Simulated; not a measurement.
# Ca2In4P4, PBE: a self-consistent calculation at fixed positions

Program: an electronic-structure code (development build), plane waves with its own PAW datasets. The cell is strained, with displaced atoms. It was generated, and needn't be a real material.

## Input

Lengths are in Å, energies in eV and positions fractional. Keys for the starting density, mixing and convergence are left out.

```yaml
crystal:
  lattice:
    - [2.066788, 3.620672, 0.006703]
    - [-1.890295, 3.518774, -0.061107]
    - [0.293496, -0.13595, 18.478241]
  atoms:
    - { symbol: Ca, position: [0.027248, 0.974539, 0.503629] }
    - { symbol: Ca, position: [0.971013, 0.98592, 0.000892] }
    - { symbol: In, position: [0.690833, 0.666382, 0.32766] }
    - { symbol: In, position: [0.329298, 0.284416, 0.824638] }
    - { symbol: In, position: [0.656033, 0.667762, 0.174221] }
    - { symbol: In, position: [0.330527, 0.306625, 0.657693] }
    - { symbol: P, position: [0.350702, 0.39517, 0.39066] }
    - { symbol: P, position: [0.686844, 0.66235, 0.899765] }
    - { symbol: P, position: [0.310215, 0.335027, 0.11978] }
    - { symbol: P, position: [0.686359, 0.679307, 0.609226] }
kpoints:
  mp_grid: { grid: [5, 5, 1], shift: [0.5, 0.0, 0.0] }
magnetization:
  spin_polarized: false
scf:
  occupations: { method: gaussian, width: 0.1451 }
  lower_state_search: "off"
hamiltonian:
  pseudopotentials: { kind: paw }
  xc: pbe
basis:
  ecutwfc: 420
```

## Result

- Free energy: -29052.3862 eV per cell, -2905.2386 eV per atom (its zero depends on the PAW datasets)
- Energy extrapolated to zero smearing: -29052.3851 eV per cell
- Valence electrons: 92
- k-points at the start of the run: 13
- Spin: not polarised

Electrons near each atom are the smooth valence density's integral over a sphere (radii in Å: Ca 1.40, In 1.40, P 1.39). The spheres may overlap, only waves up to 11 Å⁻¹ are summed, and the values aren't ionic charges.

| Atom | Electrons |
|---|---|
| Ca 1 | 8.41 |
| Ca 2 | 8.37 |
| In 3 | 11.50 |
| In 4 | 11.39 |
| In 5 | 11.57 |
| In 6 | 11.64 |
| P 7 | 4.53 |
| P 8 | 4.48 |
| P 9 | 4.57 |
| P 10 | 4.74 |

Long-wave Fourier components of the smooth valence density, as the integral over the cell of the density times exp(-iG·r), in electrons:

| h k l | d, Å | Re | Im |
|---|---|---|---|
| 0 0 1 | 18.469 | -1.38 | -0.88 |
| 0 0 2 | 9.234 | -4.06 | -1.81 |
| 0 0 3 | 6.156 | -0.02 | 3.92 |
| 0 0 4 | 4.617 | -14.1 | -1.30 |
| 0 0 5 | 3.694 | 4.81 | 0.48 |
| 1 1 0 | 3.566 | -13.8 | 0.04 |
| 1 0 0 | 3.534 | -8.15 | 0.46 |
| 1 1 -1 | 3.512 | 17.6 | 2.68 |
| 1 1 1 | 3.491 | -18.2 | -3.30 |
| 1 0 1 | 3.485 | 20.7 | 2.72 |
| 1 0 -1 | 3.457 | -20.4 | 2.00 |
| 0 1 0 | 3.384 | -6.14 | 0.77 |
| 0 1 -1 | 3.351 | -20.4 | -4.33 |
| 1 1 -2 | 3.345 | 21.7 | 3.55 |

This state isn't known to be the ground state.
